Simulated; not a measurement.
# Ni2Ga3, r2SCAN with spin-orbit coupling: a self-consistent calculation at fixed positions

Program: an electronic-structure code (development build), plane waves with its own PAW datasets. The cell is strained, with displaced atoms. It was generated, and needn't be a real material.

## Input

Lengths are in Å, energies in eV and positions fractional. Keys for the starting density, mixing and convergence are left out.

```yaml
crystal:
  lattice:
    - [2.054577, 3.576985, 0.016219]
    - [-2.086559, 3.59545, 0.021423]
    - [-0.006284, 0.02624, 4.950173]
  atoms:
    - { symbol: Ni, position: [0.378059, 0.324844, 0.124641] }
    - { symbol: Ni, position: [0.700424, 0.654735, 0.87932] }
    - { symbol: Ga, position: [0.006233, 0.029505, 0.976708] }
    - { symbol: Ga, position: [0.363301, 0.31718, 0.62183] }
    - { symbol: Ga, position: [0.652536, 0.658022, 0.350851] }
kpoints:
  mp_grid: { grid: [5, 5, 4], shift: [0.5, 0.5, 0.5] }
magnetization:
  noncollinear: true
  spin_orbit: true
scf:
  occupations: { method: fermi_dirac }
hamiltonian:
  pseudopotentials: { kind: paw_fr }
  xc: r2scan
basis:
  ecutwfc: 500
```

## Result

- Free energy: -23052.6000 eV per cell, -4610.5200 eV per atom (its zero depends on the PAW datasets)
- Energy extrapolated to zero smearing: -23052.5759 eV per cell
- Valence electrons: 75
- k-points at the start of the run: 50
- Spin: spinor wavefunctions, with every site's spin moment under 0.01 μB

Electrons near each atom are the smooth valence density's integral over a sphere (radii in Å: Ni 1.38, Ga 1.40). The spheres may overlap, only waves up to 11 Å⁻¹ are summed, and the values aren't ionic charges.

| Atom | Electrons |
|---|---|
| Ni 1 | 17.95 |
| Ni 2 | 17.99 |
| Ga 3 | 12.29 |
| Ga 4 | 12.13 |
| Ga 5 | 12.17 |

Long-wave Fourier components of the smooth valence density, as its integral over the cell times exp(-iG·r), in electrons:

| h k l | d, Å | Re | Im |
|---|---|---|---|
| 0 0 1 | 4.950 | 19.5 | 0.06 |
| 0 1 0 | 3.600 | -14.8 | -3.54 |
| 1 1 0 | 3.586 | -11.6 | 0.05 |
| 1 0 0 | 3.572 | -17.4 | 4.05 |
| 0 1 1 | 2.922 | 0.17 | 1.14 |
| 1 1 1 | 2.919 | 8.97 | -3.10 |
| 0 1 -1 | 2.901 | 8.59 | -2.37 |
| 1 0 1 | 2.901 | 1.44 | 8.33 |
| 1 0 -1 | 2.893 | 11.0 | -2.51 |
| 1 1 -1 | 2.890 | 0.10 | 0.10 |
| 0 0 2 | 2.475 | 6.44 | 1.97 |
| 1 2 0 | 2.078 | 42.0 | -3.85 |
| 1 -1 0 | 2.071 | 41.4 | -7.34 |
| 2 1 0 | 2.062 | 40.0 | -11.0 |

This state isn't known to be the ground state.
